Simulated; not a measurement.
# SnB2S6Mg, PBE: a self-consistent calculation at fixed positions

Program: an electronic-structure code (development build), plane waves with its own PAW datasets. The cell is a known structure type with other elements put in, then strained and with its atoms displaced. It was generated, and needn't be a real material.

## Input

Lengths are in Å, energies in eV and positions fractional. Keys for the starting density, mixing and convergence are left out.

```yaml
crystal:
  lattice:
    - [2.912949, 4.987959, -0.011005]
    - [-2.85953, 4.957117, -0.033965]
    - [-2.853061, 1.614637, 6.117175]
  atoms:
    - { symbol: Sn, position: [0.485396, 0.031527, 0.492241] }
    - { symbol: B, position: [0.233797, 0.504471, 0.812048] }
    - { symbol: B, position: [0.706198, 0.548559, 0.182957] }
    - { symbol: S, position: [0.514808, 0.243453, 0.709479] }
    - { symbol: S, position: [0.197969, 0.836493, 0.74603] }
    - { symbol: S, position: [0.951766, 0.511032, 0.741797] }
    - { symbol: S, position: [0.455983, 0.75578, 0.282439] }
    - { symbol: S, position: [0.758613, 0.199192, 0.2857] }
    - { symbol: S, position: [0.004314, 0.516697, 0.253612] }
    - { symbol: Mg, position: [0.018235, 0.003835, 0.988291] }
kpoints:
  mp_grid: { grid: [4, 4, 3], shift: [0.5, 0.5, 0.5] }
magnetization:
  spin_polarized: false
scf:
  occupations: { method: fermi_dirac }
  lower_state_search: "off"
hamiltonian:
  pseudopotentials: { kind: paw }
  xc: pbe
basis:
  ecutwfc: 420
```

## Result

- Free energy: -13673.0315 eV per cell, -1367.3032 eV per atom (its zero depends on the PAW datasets)
- Energy extrapolated to zero smearing: -13673.0220 eV per cell
- Valence electrons: 66
- k-points at the start of the run: 24
- Spin: not polarised

Electrons near each atom are the smooth valence density's integral over a sphere (radii in Å: Sn 1.40, B 1.15, S 1.32, Mg 1.40). The spheres may overlap, only waves up to 11 Å⁻¹ are summed, and the values aren't ionic charges.

| Atom | Electrons |
|---|---|
| Sn 1 | 12.32 |
| B 2 | 3.61 |
| B 3 | 3.89 |
| S 4 | 5.50 |
| S 5 | 5.74 |
| S 6 | 5.69 |
| S 7 | 5.64 |
| S 8 | 5.71 |
| S 9 | 5.66 |
| Mg 10 | 9.07 |

Long-wave Fourier components of the smooth valence density, as its integral over the cell times exp(-iG·r), in electrons:

| h k l | d, Å | Re | Im |
|---|---|---|---|
| 0 0 1 | 6.136 | -4.90 | 0.16 |
| 1 0 0 | 4.842 | -1.17 | -1.39 |
| 1 1 0 | 4.811 | -1.53 | -0.10 |
| 0 1 1 | 4.784 | -2.62 | 4.20 |
| 1 0 -1 | 4.400 | 11.0 | -3.31 |
| 0 1 0 | 4.393 | 9.93 | -1.21 |
| 1 1 1 | 4.358 | 9.27 | -2.19 |
| 1 0 1 | 3.395 | 23.9 | 1.56 |
| 1 1 -1 | 3.393 | 21.5 | -2.88 |
| 0 1 2 | 3.357 | 20.5 | -0.46 |
| 0 0 2 | 3.068 | -2.45 | 2.45 |
| 0 1 -1 | 2.974 | -2.51 | 1.61 |
| 1 0 -2 | 2.964 | -3.57 | -2.43 |
| 1 1 2 | 2.946 | -1.19 | 1.59 |

This state isn't known to be the ground state.
